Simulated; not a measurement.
# Sr2F2Bi2S4, PBE0: a self-consistent calculation at fixed positions

Program: an electronic-structure code (development build), plane waves with its own PAW datasets. The cell is strained, with displaced atoms. It was generated, and needn't be a real material.

## Input

Lengths are in Å, energies in eV and positions fractional. Keys for the starting density, mixing and convergence are left out.

```yaml
crystal:
  lattice:
    - [4.161973, 0.054002, -0.149846]
    - [0.054002, 3.927316, 0.013256]
    - [-0.507471, 0.044892, 13.955536]
  atoms:
    - { symbol: Sr, position: [0.264309, 0.22641, 0.100173] }
    - { symbol: Sr, position: [0.749747, 0.740041, 0.900941] }
    - { symbol: F, position: [0.766542, 0.239814, 0.008332] }
    - { symbol: F, position: [0.244644, 0.756536, 0.998226] }
    - { symbol: Bi, position: [0.268755, 0.278574, 0.626144] }
    - { symbol: Bi, position: [0.768572, 0.738976, 0.37289] }
    - { symbol: S, position: [0.253903, 0.227768, 0.379048] }
    - { symbol: S, position: [0.747696, 0.734635, 0.61798] }
    - { symbol: S, position: [0.229944, 0.258665, 0.809901] }
    - { symbol: S, position: [0.737732, 0.731902, 0.182426] }
kpoints:
  mp_grid: { grid: [3, 3, 1], shift: [0, 0, 0] }
magnetization:
  spin_polarized: false
scf:
  occupations: { method: methfessel_paxton, width: 0.0981 }
hamiltonian:
  pseudopotentials: { kind: paw }
  xc: pbe0
basis:
  ecutwfc: 420
```

## Result

The hybrid ran on the mesh above. Its free energy and density were then corrected to a 4×5×2 mesh, by adding the change that a PBE run showed between the two meshes.

- Free energy: -37127.2158 eV per cell, -3712.7216 eV per atom (its zero depends on the PAW datasets)
- Valence electrons: 88
- k-points at the start of the run: 5
- Spin: not polarised

Electrons near each atom are the smooth valence density's integral over a sphere (radii in Å: Sr 1.40, F 0.96, Bi 1.40, S 1.32). The spheres may overlap, only waves up to 11 Å⁻¹ are summed, and the values aren't ionic charges.

| Atom | Electrons |
|---|---|
| Sr 1 | 8.08 |
| Sr 2 | 8.03 |
| F 3 | 6.78 |
| F 4 | 6.78 |
| Bi 5 | 12.61 |
| Bi 6 | 12.57 |
| S 7 | 5.26 |
| S 8 | 5.27 |
| S 9 | 5.32 |
| S 10 | 5.31 |

Long-wave Fourier components of the smooth valence density, as the integral over the cell of the density times exp(-iG·r), in electrons:

| h k l | d, Å | Re | Im |
|---|---|---|---|
| 0 0 1 | 13.928 | 5.23 | -0.39 |
| 0 0 2 | 6.964 | 11.5 | -0.97 |
| 0 0 3 | 4.643 | 21.6 | -1.07 |
| 1 0 0 | 4.153 | 0.29 | -0.01 |
| 1 0 -1 | 4.061 | -8.78 | 0.79 |
| 0 1 0 | 3.926 | -1.76 | 0.17 |
| 1 0 1 | 3.903 | 9.71 | -0.45 |
| 0 1 1 | 3.787 | 10.5 | -1.76 |
| 0 1 -1 | 3.771 | -5.80 | 2.01 |
| 1 0 -2 | 3.686 | 17.0 | -2.84 |
| 0 0 4 | 3.482 | -21.4 | -1.32 |
| 1 0 2 | 3.458 | -15.5 | 3.17 |
| 0 1 2 | 3.432 | -16.2 | 1.15 |
| 0 1 -2 | 3.408 | 18.5 | -0.42 |

This state isn't known to be the ground state.
